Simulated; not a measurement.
# Br4Sm2Au2, LDA: a self-consistent calculation at fixed positions

Program: an electronic-structure code (development build), plane waves with its own PAW datasets. The cell is a known structure type with other elements put in, then strained and with its atoms displaced. It was generated, and needn't be a real material.

## Input

Lengths are in Å, energies in eV and positions fractional. Keys for the starting density, mixing and convergence are left out.

```yaml
crystal:
  lattice:
    - [4.614766, -0.070018, -0.0014]
    - [-0.070018, 4.414304, 0.072452]
    - [-0.002967, 0.153552, 9.748286]
  atoms:
    - { symbol: Br, position: [0.299476, 0.291274, 0.801292] }
    - { symbol: Br, position: [0.739165, 0.747399, 0.180056] }
    - { symbol: Sm, position: [0.797806, 0.716724, 0.767835] }
    - { symbol: Sm, position: [0.261641, 0.304575, 0.247057] }
    - { symbol: Br, position: [0.75888, 0.254942, 0.51394] }
    - { symbol: Br, position: [0.234938, 0.76562, 0.494537] }
    - { symbol: Au, position: [0.733422, 0.259649, 0.015847] }
    - { symbol: Au, position: [0.25928, 0.730559, 0.997864] }
kpoints:
  mp_grid: { grid: [4, 4, 2], shift: [0.0, 0.5, 0.5] }
magnetization:
  spin_polarized: false
scf:
  occupations: { method: gaussian, width: 0.2158 }
  lower_state_search: "off"
hamiltonian:
  pseudopotentials: { kind: paw }
  xc: lda
basis:
  ecutwfc: 420
```

## Result

- Free energy: -52600.1708 eV per cell, -6575.0213 eV per atom (its zero depends on the PAW datasets)
- Energy extrapolated to zero smearing: -52599.4250 eV per cell
- Valence electrons: 98
- k-points at the start of the run: 16
- Spin: not polarised

Electrons near each atom are the smooth valence density's integral over a sphere (radii in Å: Br 1.40, Sm 1.40, Au 1.40). The spheres may overlap, only waves up to 11 Å⁻¹ are summed, and the values aren't ionic charges.

| Atom | Electrons |
|---|---|
| Br 1 | 6.12 |
| Br 2 | 6.16 |
| Sm 3 | 13.60 |
| Sm 4 | 13.60 |
| Br 5 | 6.04 |
| Br 6 | 6.05 |
| Au 7 | 17.86 |
| Au 8 | 17.85 |

Long-wave Fourier components of the smooth valence density, as its integral over the cell times exp(-iG·r), in electrons:

| h k l | d, Å | Re | Im |
|---|---|---|---|
| 0 0 1 | 9.745 | 29.8 | -1.01 |
| 0 0 2 | 4.872 | 10.3 | -1.78 |
| 1 0 0 | 4.613 | -0.90 | -0.35 |
| 0 1 0 | 4.411 | -10.0 | 0.47 |
| 1 0 1 | 4.170 | -15.8 | 4.61 |
| 1 0 -1 | 4.169 | 9.44 | -1.86 |
| 0 1 1 | 4.068 | -17.8 | 1.96 |
| 0 1 -1 | 3.971 | 10.4 | 1.01 |
| 1 0 2 | 3.350 | 3.16 | 1.20 |
| 1 0 -2 | 3.350 | -8.29 | 0.25 |
| 0 1 2 | 3.324 | 2.12 | -0.09 |
| 0 0 3 | 3.248 | 8.54 | -3.15 |
| 1 -1 0 | 3.239 | -7.47 | -2.43 |
| 0 1 -2 | 3.219 | 5.48 | 1.11 |

This state isn't known to be the ground state.
